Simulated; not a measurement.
# O2LiCr, B3LYP: a self-consistent calculation at fixed positions

Program: an electronic-structure code (development build), plane waves with its own PAW datasets. The cell matches entry 1532839 of the Crystallography Open Database, at 1.008 times its volume per atom.

## Input

Lengths are in Å, energies in eV and positions fractional. Keys for the starting density, mixing and convergence are left out.

```yaml
crystal:
  lattice:
    - [2.90923, 0.0, 0.0]
    - [-1.454615, 2.519467, 0.0]
    - [0.0, -1.679641, 4.824016]
  atoms:
    - { symbol: O, position: [0.2416, 0.4832, 0.7248] }
    - { symbol: O, position: [0.7584, 0.5168, 0.2752] }
    - { symbol: Li, position: [0.0, 0.0, 0.0] }
    - { symbol: Cr, position: [0.5, 0.0, 0.5], spin: 3.0 }
kpoints:
  mp_grid: { grid: [4, 5, 2], shift: [0, 0, 0] }
magnetization:
  spin_polarized: true
scf:
  occupations: { method: fermi_dirac }
hamiltonian:
  pseudopotentials: { kind: paw }
  xc: b3lyp
basis:
  ecutwfc: 420
```

## Result

The hybrid ran on the mesh above. Its free energy and density were then corrected to a 7×7×4 mesh, by adding the change that a BLYP run showed between the two meshes.

- Free energy: -4731.7940 eV per cell, -1182.9485 eV per atom (its zero depends on the PAW datasets)
- Valence electrons: 29
- Spin: collinear
- Total spin moment of the cell: about 3.0 μB

Electrons near each atom are the smooth valence density's integral over a sphere (radii in Å: O 0.95, Li 1.40, Cr 1.40). The spheres may overlap, only waves up to 11 Å⁻¹ are summed, and the values aren't ionic charges. The spin moments are the program's own, from other spheres that don't overlap.

| Atom | Electrons | Spin moment, μB |
|---|---|---|
| O 1 | 5.81 | 0.04 |
| O 2 | 5.81 | 0.04 |
| Li 3 | 3.26 | 0.00 |
| Cr 4 | 14.10 | 2.46 |

Long-wave Fourier components of the smooth valence density, as its integral over the cell times exp(-iG·r), in electrons:

| h k l | d, Å | Re | Im |
|---|---|---|---|
| 0 0 1 | 4.824 | -10.9 | 0.00 |
| 1 0 0 | 2.482 | -6.02 | 0.00 |
| 1 -1 0 | 2.482 | -6.02 | 0.00 |
| 0 1 -1 | 2.482 | -6.02 | 0.00 |
| 0 0 2 | 2.412 | 2.35 | 0.00 |
| 1 0 -1 | 2.379 | 1.98 | 0.00 |
| 1 -1 1 | 2.379 | 1.98 | 0.00 |
| 0 1 0 | 2.379 | 1.99 | 0.00 |
| 0 1 -2 | 2.067 | 14.7 | 0.00 |
| 1 0 1 | 2.067 | 14.7 | 0.00 |
| 1 -1 -1 | 2.067 | 14.7 | 0.00 |
| 1 0 -2 | 1.900 | -3.35 | 0.00 |
| 1 -1 2 | 1.900 | -3.35 | 0.00 |
| 0 1 1 | 1.900 | -3.35 | 0.00 |

This state isn't known to be the ground state. A hybrid can settle in a wrong state on a partly filled d or f shell, so these values are doubtful.
